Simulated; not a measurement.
# Rh2Ag2O4, LDA with spin-orbit coupling: a self-consistent calculation at fixed positions

Program: an electronic-structure code (development build), plane waves with its own PAW datasets. The cell is a known structure type with other elements put in, at an estimated volume. It was generated, and needn't be a real material.

## Input

Lengths are in Å, energies in eV and positions fractional. Keys for the starting density, mixing and convergence are left out.

```yaml
crystal:
  lattice:
    - [1.599113, 2.769748, 0.0]
    - [-1.599114, 0.923253, 5.95096]
    - [3.198227, -1.846495, 5.95096]
  atoms:
    - { symbol: Rh, position: [0.0, 0.0, 0.5], spin: 1, spin_axis: [0.45665, -0.26364, 0.84969] }
    - { symbol: Rh, position: [0.5, 0.5, 0.0], spin: 1, spin_axis: [0.45665, -0.26364, 0.84969] }
    - { symbol: Ag, position: [0.0, 0.0, 0.0] }
    - { symbol: Ag, position: [0.5, 0.5, 0.5] }
    - { symbol: O, position: [0.0, 0.222, 0.111] }
    - { symbol: O, position: [0.5, 0.722, 0.611] }
    - { symbol: O, position: [0.0, 0.778, 0.889] }
    - { symbol: O, position: [0.5, 0.278, 0.389] }
kpoints:
  mp_grid: { grid: [6, 4, 4], shift: [0.0, 0.5, 0.0] }
magnetization:
  noncollinear: true
  spin_orbit: true
scf:
  occupations: { method: fermi_dirac }
hamiltonian:
  pseudopotentials: { kind: paw_fr }
  xc: lda
basis:
  ecutwfc: 420
```

## Result

- Free energy: -29696.4444 eV per cell, -3712.0555 eV per atom (its zero depends on the PAW datasets)
- Energy extrapolated to zero smearing: -29696.4358 eV per cell
- Valence electrons: 96
- k-points at the start of the run: 48
- Spin: spinor wavefunctions, with every site's spin moment under 0.01 μB

Electrons near each atom are the smooth valence density's integral over a sphere (radii in Å: Rh 1.40, Ag 1.40, O 0.95). The spheres may overlap, only waves up to 11 Å⁻¹ are summed, and the values aren't ionic charges.

| Atom | Electrons |
|---|---|
| Rh 1 | 16.40 |
| Rh 2 | 16.40 |
| Ag 3 | 18.28 |
| Ag 4 | 18.28 |
| O 5 | 5.63 |
| O 6 | 5.63 |
| O 7 | 5.63 |
| O 8 | 5.63 |

Long-wave Fourier components of the smooth valence density, as its integral over the cell times exp(-iG·r), in electrons:

| h k l | d, Å | Re | Im |
|---|---|---|---|
| 0 1 1 | 5.951 | -6.93 | 0.00 |
| 0 2 2 | 2.975 | 37.3 | 0.00 |
| 1 0 -1 | 2.737 | 16.3 | 0.00 |
| 0 1 -1 | 2.737 | 16.3 | 0.00 |
| 1 0 1 | 2.737 | 16.3 | 0.00 |
| 1 1 0 | 2.645 | 44.4 | 0.00 |
| 0 0 2 | 2.645 | 44.4 | 0.00 |
| 1 -1 0 | 2.645 | 44.4 | 0.00 |
| 0 2 0 | 2.353 | 23.6 | 0.00 |
| 1 -1 -2 | 2.353 | 23.6 | 0.00 |
| 1 1 2 | 2.353 | 23.6 | 0.00 |
| 1 2 1 | 2.188 | -8.80 | 0.00 |
| 0 1 3 | 2.188 | -8.80 | 0.00 |
| 1 -2 -1 | 2.188 | -8.80 | 0.00 |

This state isn't known to be the ground state.
